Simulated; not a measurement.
# CaMg2Sb2As, PBEsol with spin-orbit coupling: a self-consistent calculation at fixed positions

Program: an electronic-structure code (development build), plane waves with its own PAW datasets. The cell is a crystal's, with a point defect. It was generated, and needn't be a real material.

## Input

Lengths are in Å, energies in eV and positions fractional. Keys for the starting density, mixing and convergence are left out.

```yaml
crystal:
  lattice:
    - [4.843039, -0.097973, -0.076226]
    - [-2.506367, 4.286685, 0.034725]
    - [-0.12399, -0.006363, 7.968453]
  atoms:
    - { symbol: Ca, position: [0.032278, 0.023632, 0.020693] }
    - { symbol: Mg, position: [0.323059, 0.708861, 0.664252] }
    - { symbol: Mg, position: [0.638996, 0.348074, 0.421221] }
    - { symbol: Sb, position: [0.292331, 0.654604, 0.264652] }
    - { symbol: Sb, position: [0.642273, 0.303025, 0.76551] }
    - { symbol: As, position: [0.178639, 0.998114, 0.462822] }
kpoints:
  mp_grid: { grid: [4, 4, 3], shift: [0.5, 0.5, 0.5] }
magnetization:
  noncollinear: true
  spin_orbit: true
scf:
  occupations: { method: fermi_dirac }
hamiltonian:
  pseudopotentials: { kind: paw_fr }
  xc: pbesol
basis:
  ecutwfc: 420
```

## Result

- Free energy: -23251.9572 eV per cell, -3875.3262 eV per atom (its zero depends on the PAW datasets)
- Energy extrapolated to zero smearing: -23251.9199 eV per cell
- Valence electrons: 75
- k-points at the start of the run: 24
- Spin: spinor wavefunctions, with every site's spin moment under 0.01 μB

Electrons near each atom are the smooth valence density's integral over a sphere (radii in Å: Ca 1.40, Mg 1.40, Sb 1.40, As 1.40). The spheres may overlap, only waves up to 11 Å⁻¹ are summed, and the values aren't ionic charges.

| Atom | Electrons |
|---|---|
| Ca 1 | 8.30 |
| Mg 2 | 9.00 |
| Mg 3 | 9.50 |
| Sb 4 | 13.18 |
| Sb 5 | 13.24 |
| As 6 | 14.35 |

Long-wave Fourier components of the smooth valence density, as its integral over the cell times exp(-iG·r), in electrons:

| h k l | d, Å | Re | Im |
|---|---|---|---|
| 0 0 1 | 7.965 | -17.8 | -0.83 |
| 1 -1 0 | 4.276 | -9.42 | -15.0 |
| 0 1 0 | 4.235 | 2.33 | -1.09 |
| 1 0 0 | 4.130 | -6.60 | -15.2 |
| 0 0 2 | 3.983 | -3.68 | 7.32 |
| 1 -1 -1 | 3.810 | -0.10 | 17.2 |
| 0 1 -1 | 3.743 | -8.62 | -0.54 |
| 0 1 1 | 3.736 | 9.29 | -1.70 |
| 1 -1 1 | 3.727 | 12.9 | 7.30 |
| 1 0 -1 | 3.709 | 19.1 | 15.1 |
| 1 0 1 | 3.625 | -4.53 | 2.41 |
| 1 -1 -2 | 2.954 | 6.79 | -15.5 |
| 1 0 -2 | 2.908 | 21.3 | 0.44 |
| 0 1 -2 | 2.905 | 9.38 | -5.78 |

This state isn't known to be the ground state.
